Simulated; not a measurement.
# Yb2B4, PBE +U: a self-consistent calculation at fixed positions

Program: an electronic-structure code (development build), plane waves with its own PAW datasets. The cell matches entry 1510855 of the Crystallography Open Database, at 0.977 times its volume per atom.

## Input

Lengths are in Å, energies in eV and positions fractional. Keys for the starting density, mixing and convergence are left out.

```yaml
crystal:
  lattice:
    - [3.22528216, 0.0, 0.0]
    - [-1.61264108, 2.79317394, 0.0]
    - [0.0, 0.0, 7.40555665]
  atoms:
    - { symbol: Yb, position: [0.0, 0.0, 0.0], spin: 1.0 }
    - { symbol: Yb, position: [0.0, 0.0, 0.5], spin: 1.0 }
    - { symbol: B, position: [0.3333, 0.6667, 0.25] }
    - { symbol: B, position: [0.3333, 0.6667, 0.75] }
    - { symbol: B, position: [0.6666, 0.3333, 0.25] }
    - { symbol: B, position: [0.6666, 0.3333, 0.75] }
kpoints:
  mp_grid: { grid: [6, 6, 3], shift: [0.0, 0.0, 0.0] }
magnetization:
  spin_polarized: true
scf:
  occupations: { method: fermi_dirac }
hamiltonian:
  pseudopotentials: { kind: paw }
  xc: pbe
  hubbard:
    projectors: all-electron-ortho-atomic
    sites: [{ species: Yb, l: f, u: 3.28, j: 0.73 }]
basis:
  ecutwfc: 420
```

## Result

- Free energy: -28214.7614 eV per cell, -4702.4602 eV per atom (its zero depends on the PAW datasets)
- Energy extrapolated to zero smearing: -28214.6644 eV per cell
- Valence electrons: 60
- k-points at the start of the run: 56 (the crystal's symmetry wasn't imposed)
- Spin: collinear
- Total spin moment of the cell: about 0.6 μB

Electrons near each atom are the smooth valence density's integral over a sphere (radii in Å: Yb 1.40, B 1.15). The spheres may overlap, only waves up to 11 Å⁻¹ are summed, and the values aren't ionic charges. The spin moments are the program's own, from other spheres that don't overlap.

| Atom | Electrons | Spin moment, μB |
|---|---|---|
| Yb 1 | 22.41 | 0.11 |
| Yb 2 | 22.37 | 0.49 |
| B 3 | 3.07 | 0.01 |
| B 4 | 3.07 | 0.01 |
| B 5 | 3.07 | 0.01 |
| B 6 | 3.07 | 0.01 |

Long-wave Fourier components of the smooth valence density, as its integral over the cell times exp(-iG·r), in electrons:

| h k l | d, Å | Re | Im |
|---|---|---|---|
| 0 0 2 | 3.703 | 29.3 | 0.00 |
| 1 0 0 | 2.793 | 28.9 | 0.00 |
| 1 -1 0 | 2.793 | 28.9 | 0.00 |
| 0 1 0 | 2.793 | 28.9 | 0.00 |
| 1 0 1 | 2.614 | 0.05 | 0.00 |
| 1 0 -1 | 2.614 | 0.05 | 0.00 |
| 1 -1 1 | 2.614 | 0.05 | 0.00 |
| 1 -1 -1 | 2.614 | 0.05 | 0.00 |
| 0 1 1 | 2.614 | 0.05 | 0.00 |
| 0 1 -1 | 2.614 | 0.05 | 0.00 |
| 0 0 3 | 2.469 | 0.04 | 0.00 |
| 1 0 2 | 2.230 | 27.9 | 0.00 |
| 1 0 -2 | 2.230 | 27.9 | 0.00 |
| 1 -1 2 | 2.230 | 27.9 | 0.00 |

A later search on this cell and these settings reached a lower state, so the state above isn't the ground state.
